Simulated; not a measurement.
# S4CdAl2, a composed functional: a self-consistent calculation at fixed positions

Program: an electronic-structure code (development build), plane waves with its own PAW datasets. The cell is a known structure type with other elements put in, then strained and with its atoms displaced. It was generated, and needn't be a real material.

## Input

Lengths are in Å, energies in eV and positions fractional. Keys for the starting density, mixing and convergence are left out.

```yaml
crystal:
  lattice:
    - [0.00825, 5.336566, -0.002152]
    - [5.361552, 0.00825, -0.007736]
    - [2.692758, 2.674594, -5.481358]
  atoms:
    - { symbol: S, position: [0.399367, 0.3617, 0.768315] }
    - { symbol: S, position: [0.613055, 0.146243, 0.258919] }
    - { symbol: S, position: [0.855781, 0.856613, 0.762865] }
    - { symbol: S, position: [0.141972, 0.628768, 0.253978] }
    - { symbol: Cd, position: [0.031093, 0.018872, 0.006907] }
    - { symbol: Al, position: [0.718708, 0.281448, 0.500317] }
    - { symbol: Al, position: [0.496438, 0.514181, 0.987623] }
kpoints:
  mp_grid: { grid: [2, 2, 2], shift: [0, 0, 0] }
magnetization:
  spin_polarized: false
scf:
  occupations: { method: fermi_dirac }
hamiltonian:
  pseudopotentials: { kind: paw }
  xc:
    exchange: pbe
    correlation: pbe
    exx: { coeff: 0.123, omega: 0.337 }
basis:
  ecutwfc: 420
```

## Result

The hybrid ran on the mesh above. Its free energy and density were then corrected to a 4×4×4 mesh, by adding the change that a PBE run showed between the two meshes.

- Free energy: -12946.4618 eV per cell, -1849.4945 eV per atom (its zero depends on the PAW datasets)
- Valence electrons: 50
- k-points at the start of the run: 8
- Spin: not polarised

Electrons near each atom are the smooth valence density's integral over a sphere (radii in Å: S 1.32, Cd 1.40, Al 1.40). The spheres may overlap, only waves up to 11 Å⁻¹ are summed, and the values aren't ionic charges.

| Atom | Electrons |
|---|---|
| S 1 | 5.75 |
| S 2 | 5.45 |
| S 3 | 5.41 |
| S 4 | 5.47 |
| Cd 5 | 19.07 |
| Al 6 | 2.33 |
| Al 7 | 2.56 |

Long-wave Fourier components of the smooth valence density, as its integral over the cell times exp(-iG·r), in electrons:

| h k l | d, Å | Re | Im |
|---|---|---|---|
| 0 0 1 | 5.476 | 17.9 | -0.66 |
| 0 1 1 | 4.821 | 14.7 | -1.01 |
| 0 1 0 | 4.810 | 14.4 | -3.37 |
| 1 0 1 | 4.799 | 13.5 | -5.74 |
| 1 0 0 | 4.796 | 13.3 | -1.56 |
| 1 1 1 | 3.788 | 14.2 | -6.26 |
| 1 -1 0 | 3.776 | 15.2 | -2.71 |
| 1 1 2 | 3.119 | 12.1 | -16.6 |
| 1 1 0 | 3.112 | 14.2 | 7.01 |
| 1 -1 -1 | 3.111 | 15.2 | -11.5 |
| 1 -1 1 | 3.107 | 15.7 | 9.76 |
| 0 1 2 | 3.022 | 13.4 | -2.92 |
| 1 0 2 | 3.014 | 13.2 | -4.13 |
| 0 1 -1 | 3.014 | 13.2 | -0.73 |

This state isn't known to be the ground state.
